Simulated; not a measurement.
# Si6Co4Pr, PBE: a self-consistent calculation at fixed positions

Program: an electronic-structure code (development build), plane waves with its own PAW datasets. The system is an isolated atom, molecule or cluster in a periodic box.

## Input

Lengths are in Å, energies in eV and positions fractional. Keys for the starting density, mixing and convergence are left out.

```yaml
crystal:
  lattice:
    - [11.279646, 0.0, 0.0]
    - [0.0, 11.279646, 0.0]
    - [0.0, 0.0, 11.279646]
  atoms:
    - { symbol: Si, position: [0.315512899, 0.685090553, 0.5] }
    - { symbol: Si, position: [0.315512899, 0.414813745, 0.681336987] }
    - { symbol: Co, position: [0.315512899, 0.605553649, 0.681336987], spin: 3 }
    - { symbol: Si, position: [0.315512899, 0.414813745, 0.318663013] }
    - { symbol: Co, position: [0.315512899, 0.605553649, 0.318663013], spin: 3 }
    - { symbol: Si, position: [0.684487101, 0.685090553, 0.5] }
    - { symbol: Pr, position: [0.5, 0.5, 0.5], spin: 2 }
    - { symbol: Si, position: [0.684487101, 0.414813745, 0.681336987] }
    - { symbol: Co, position: [0.684487101, 0.605553649, 0.681336987], spin: 3 }
    - { symbol: Si, position: [0.684487101, 0.414813745, 0.318663013] }
    - { symbol: Co, position: [0.684487101, 0.605553649, 0.318663013], spin: 3 }
kpoints:
  mp_grid: { grid: [1, 1, 1], shift: [0.0, 0.0, 0.0] }
magnetization:
  spin_polarized: true
scf:
  occupations: { method: gaussian, width: 0.0181 }
hamiltonian:
  pseudopotentials: { kind: paw }
  xc: pbe
basis:
  ecutwfc: 420
```

## Result

- Free energy: -31235.2443 eV per cell, -2839.5677 eV per atom (its zero depends on the PAW datasets)
- Energy extrapolated to zero smearing: -31235.2443 eV per cell
- Valence electrons: 105
- k-points at the start of the run: 1 (the crystal's symmetry wasn't imposed)
- Spin: collinear
- Total spin moment of the cell: about 5.0 μB

Electrons near each atom are the smooth valence density's integral over a sphere (radii in Å: Si 1.40, Co 1.39, Pr 1.40). The spheres may overlap, only waves up to 11 Å⁻¹ are summed, and the values aren't ionic charges. The spin moments are the program's own, from other spheres that don't overlap.

| Atom | Electrons | Spin moment, μB |
|---|---|---|
| Si 1 | 3.20 | -0.07 |
| Si 2 | 3.00 | -0.03 |
| Co 3 | 16.50 | 0.87 |
| Si 4 | 3.00 | -0.04 |
| Co 5 | 16.50 | 0.82 |
| Si 6 | 3.20 | -0.07 |
| Pr 7 | 10.48 | 2.00 |
| Si 8 | 3.00 | -0.04 |
| Co 9 | 16.50 | 0.82 |
| Si 10 | 3.00 | -0.03 |
| Co 11 | 16.50 | 0.88 |

Long-wave Fourier components of the smooth valence density, as its integral over the cell times exp(-iG·r), in electrons:

| h k l | d, Å | Re | Im |
|---|---|---|---|
| 0 0 1 | 11.280 | -53.4 | 0.00 |
| 0 1 0 | 11.280 | -79.8 | 40.0 |
| 1 0 0 | 11.280 | -47.3 | 0.00 |
| 0 1 1 | 7.976 | 40.1 | -20.1 |
| 0 1 -1 | 7.976 | 40.2 | -20.1 |
| 1 0 1 | 7.976 | 27.0 | 0.00 |
| 1 0 -1 | 7.976 | 27.0 | 0.00 |
| 1 1 0 | 7.976 | 37.3 | -15.7 |
| 1 -1 0 | 7.976 | 37.3 | 15.7 |
| 1 1 1 | 6.512 | -21.6 | 7.73 |
| 1 1 -1 | 6.512 | -21.6 | 7.77 |
| 1 -1 1 | 6.512 | -21.6 | -7.73 |
| 1 -1 -1 | 6.512 | -21.6 | -7.77 |
| 0 0 2 | 5.640 | -31.4 | 0.00 |

A later search on this cell and these settings reached a state 2.9 meV per atom lower, so the state above isn't the ground state.
